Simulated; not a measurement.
# Ni5Th, a composed functional: a self-consistent calculation at fixed positions

Program: an electronic-structure code (development build), plane waves with its own PAW datasets. The cell is strained, with displaced atoms. It was generated, and needn't be a real material.

## Input

Lengths are in Å, energies in eV and positions fractional. Keys for the starting density, mixing and convergence are left out.

```yaml
crystal:
  lattice:
    - [4.988744, -0.042964, 0.068047]
    - [-2.53158, 4.40883, -0.028543]
    - [0.054903, 0.005106, 3.957009]
  atoms:
    - { symbol: Ni, position: [0.356731, 0.659406, 0.029172] }
    - { symbol: Ni, position: [0.700734, 0.355368, 0.027257] }
    - { symbol: Th, position: [0.027563, 0.035616, 0.00389] }
    - { symbol: Ni, position: [0.463297, 0.959082, 0.49528] }
    - { symbol: Ni, position: [0.491428, 0.503061, 0.487599] }
    - { symbol: Ni, position: [0.992266, 0.451488, 0.471945] }
kpoints:
  mp_grid: { grid: [3, 3, 3], shift: [0, 0, 0] }
magnetization:
  spin_polarized: false
scf:
  occupations: { method: cold, width: 0.0758 }
hamiltonian:
  pseudopotentials: { kind: paw }
  xc:
    exchange: hjs_pbesol
    correlation: pbesol
    exx: { coeff: 0.247, omega: 0.214 }
basis:
  ecutwfc: 420
```

## Result

The hybrid ran on the mesh above. Its free energy and density were then corrected to a 4×4×5 mesh, by adding the change that a PBEsol run showed between the two meshes.

- Free energy: -42168.1112 eV per cell, -7028.0185 eV per atom (its zero depends on the PAW datasets)
- Valence electrons: 102
- k-points at the start of the run: 14
- Spin: not polarised

Electrons near each atom are the smooth valence density's integral over a sphere (radii in Å: Ni 1.38, Th 1.40). The spheres may overlap, only waves up to 11 Å⁻¹ are summed, and the values aren't ionic charges.

| Atom | Electrons |
|---|---|
| Ni 1 | 18.08 |
| Ni 2 | 17.93 |
| Th 3 | 8.50 |
| Ni 4 | 17.87 |
| Ni 5 | 17.96 |
| Ni 6 | 18.00 |

Long-wave Fourier components of the smooth valence density, as the integral over the cell of the density times exp(-iG·r), in electrons:

| h k l | d, Å | Re | Im |
|---|---|---|---|
| 0 1 0 | 4.387 | -27.1 | -1.13 |
| 1 -1 0 | 4.368 | -22.5 | 7.79 |
| 1 0 0 | 4.304 | -23.2 | -2.17 |
| 0 0 1 | 3.956 | -9.42 | -9.87 |
| 1 -1 1 | 2.966 | 5.94 | 0.70 |
| 1 0 1 | 2.950 | 4.81 | 6.07 |
| 0 1 1 | 2.942 | 0.89 | 5.80 |
| 0 1 -1 | 2.934 | 1.60 | -5.41 |
| 1 -1 -1 | 2.900 | 3.49 | -6.60 |
| 1 0 -1 | 2.877 | 4.18 | 3.61 |
| 1 -2 0 | 2.542 | 13.0 | -5.79 |
| 1 1 0 | 2.504 | 15.9 | -16.1 |
| 2 -1 0 | 2.493 | 13.5 | -4.45 |
| 0 2 0 | 2.193 | 24.2 | 11.6 |

This state isn't known to be the ground state. Spin polarisation was switched off, and a magnetic state may lie much lower.
